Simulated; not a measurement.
# Li2Cu2S4, r2SCAN: a self-consistent calculation at fixed positions

Program: an electronic-structure code (development build), plane waves with its own PAW datasets. The cell is a known structure type with other elements put in, at an estimated volume. It was generated, and needn't be a real material.

## Input

Lengths are in Å, energies in eV and positions fractional. Keys for the starting density, mixing and convergence are left out.

```yaml
crystal:
  lattice:
    - [1.69103581, 2.92896657, 0.0]
    - [-3.38207162, 3.90528876, 6.13910521]
    - [1.69103581, 0.97632219, 6.13910521]
  atoms:
    - { symbol: Li, position: [0.25, 0.25, 0.25] }
    - { symbol: Li, position: [0.75, 0.75, 0.75] }
    - { symbol: Cu, position: [0.0, 0.0, 0.0] }
    - { symbol: Cu, position: [0.5, 0.5, 0.5] }
    - { symbol: S, position: [0.09995, 0.63335, 0.16675] }
    - { symbol: S, position: [0.59995, 0.13335, 0.66675] }
    - { symbol: S, position: [0.40005, 0.86665, 0.33325] }
    - { symbol: S, position: [0.90005, 0.36665, 0.83325] }
kpoints:
  mp_grid: { grid: [6, 3, 4], shift: [0.0, 0.5, 0.0] }
magnetization:
  spin_polarized: true
scf:
  occupations: { method: fermi_dirac }
hamiltonian:
  pseudopotentials: { kind: paw }
  xc: r2scan
basis:
  ecutwfc: 500
```

## Result

- Free energy: -17299.7427 eV per cell, -2162.4678 eV per atom (its zero depends on the PAW datasets)
- Energy extrapolated to zero smearing: -17299.6553 eV per cell
- Valence electrons: 68
- k-points at the start of the run: 38
- Spin: collinear, with every site's spin moment under 0.01 μB

Electrons near each atom are the smooth valence density's integral over a sphere (radii in Å: Li 1.40, Cu 1.40, S 1.32). The spheres may overlap, only waves up to 11 Å⁻¹ are summed, and the values aren't ionic charges.

| Atom | Electrons |
|---|---|
| Li 1 | 2.63 |
| Li 2 | 2.63 |
| Cu 3 | 19.03 |
| Cu 4 | 19.03 |
| S 5 | 5.41 |
| S 6 | 5.41 |
| S 7 | 5.41 |
| S 8 | 5.41 |

Long-wave Fourier components of the smooth valence density, as its integral over the cell times exp(-iG·r), in electrons:

| h k l | d, Å | Re | Im |
|---|---|---|---|
| 0 1 1 | 6.139 | 36.3 | 0.00 |
| 0 2 2 | 3.070 | 24.2 | 0.00 |
| 1 0 1 | 2.893 | 24.0 | 0.00 |
| 1 1 0 | 2.893 | 24.0 | 0.00 |
| 0 2 0 | 2.893 | 24.0 | 0.00 |
| 1 2 1 | 2.791 | 22.5 | 0.00 |
| 1 -1 0 | 2.791 | 22.6 | 0.00 |
| 0 1 -1 | 2.791 | 22.5 | 0.00 |
| 1 0 -1 | 2.471 | 35.8 | 0.00 |
| 1 1 2 | 2.471 | 35.8 | 0.00 |
| 0 3 1 | 2.471 | 35.8 | 0.00 |
| 1 3 2 | 2.292 | 19.1 | 0.00 |
| 1 -2 -1 | 2.292 | 19.1 | 0.00 |
| 0 0 2 | 2.292 | 19.1 | 0.00 |

This state isn't known to be the ground state.
